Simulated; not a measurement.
# ONC2H7, r2SCAN: a self-consistent calculation at fixed positions

Program: an electronic-structure code (development build), plane waves with its own PAW datasets. The system is an isolated atom, molecule or cluster in a periodic box.

## Input

Lengths are in Å, energies in eV and positions fractional. Keys for the starting density, mixing and convergence are left out.

```yaml
crystal:
  lattice:
    - [14.853232, 0.0, 0.0]
    - [0.0, 15.547327, 0.0]
    - [0.0, 0.0, 14.745128]
  atoms:
    - { symbol: O, position: [0.584116761, 0.420136728, 0.541503119] }
    - { symbol: "N", position: [0.492684876, 0.424916744, 0.53977263] }
    - { symbol: C, position: [0.468487548, 0.516264573, 0.545825469] }
    - { symbol: C, position: [0.488069942, 0.560664548, 0.456527474] }
    - { symbol: H, position: [0.602200924, 0.380039727, 0.493832613] }
    - { symbol: H, position: [0.470142139, 0.397001245, 0.599284451] }
    - { symbol: H, position: [0.50680264, 0.545626778, 0.598906248] }
    - { symbol: H, position: [0.397799076, 0.522479115, 0.560544065] }
    - { symbol: H, position: [0.449451008, 0.619960273, 0.452962102] }
    - { symbol: H, position: [0.557668354, 0.574163279, 0.452713573] }
    - { symbol: H, position: [0.468176704, 0.519327071, 0.400715549] }
kpoints:
  mp_grid: { grid: [1, 1, 1], shift: [0.0, 0.0, 0.0] }
magnetization:
  spin_polarized: false
scf:
  occupations: { method: fermi_dirac }
  lower_state_search: "off"
hamiltonian:
  pseudopotentials: { kind: paw }
  xc: r2scan
basis:
  ecutwfc: 500
```

## Result

- Free energy: -1567.3913 eV per cell, -142.4901 eV per atom (its zero depends on the PAW datasets)
- Energy extrapolated to zero smearing: -1567.3913 eV per cell
- Valence electrons: 26
- k-points at the start of the run: 1
- Spin: not polarised

Electrons near each atom are the smooth valence density's integral over a sphere (radii in Å: O 0.95, N 1.02, C 1.06, H 0.66). The spheres may overlap, only waves up to 11 Å⁻¹ are summed, and the values aren't ionic charges.

| Atom | Electrons |
|---|---|
| O 1 | 6.04 |
| N 2 | 5.63 |
| C 3 | 4.79 |
| C 4 | 4.71 |
| H 5 | 1.03 |
| H 6 | 0.96 |
| H 7 | 0.92 |
| H 8 | 0.91 |
| H 9 | 0.89 |
| H 10 | 0.93 |
| H 11 | 0.89 |

Long-wave Fourier components of the smooth valence density, as its integral over the cell times exp(-iG·r), in electrons:

| h k l | d, Å | Re | Im |
|---|---|---|---|
| 0 1 0 | 15.547 | -23.1 | -2.83 |
| 1 0 0 | 14.853 | -24.1 | 1.43 |
| 0 0 1 | 14.745 | -24.2 | 3.12 |
| 1 1 0 | 10.740 | 23.3 | 1.32 |
| 1 -1 0 | 10.740 | 19.6 | -3.44 |
| 0 1 1 | 10.699 | 23.5 | -0.07 |
| 0 1 -1 | 10.699 | 19.4 | 5.54 |
| 1 0 1 | 10.464 | 21.9 | -4.23 |
| 1 0 -1 | 10.464 | 22.8 | 1.34 |
| 1 1 1 | 8.681 | -23.3 | 1.59 |
| 1 1 -1 | 8.681 | -20.2 | -4.02 |
| 1 -1 1 | 8.681 | -15.9 | 5.59 |
| 1 -1 -1 | 8.681 | -20.4 | 1.18 |
| 0 2 0 | 7.774 | 15.7 | 4.47 |

This state isn't known to be the ground state.
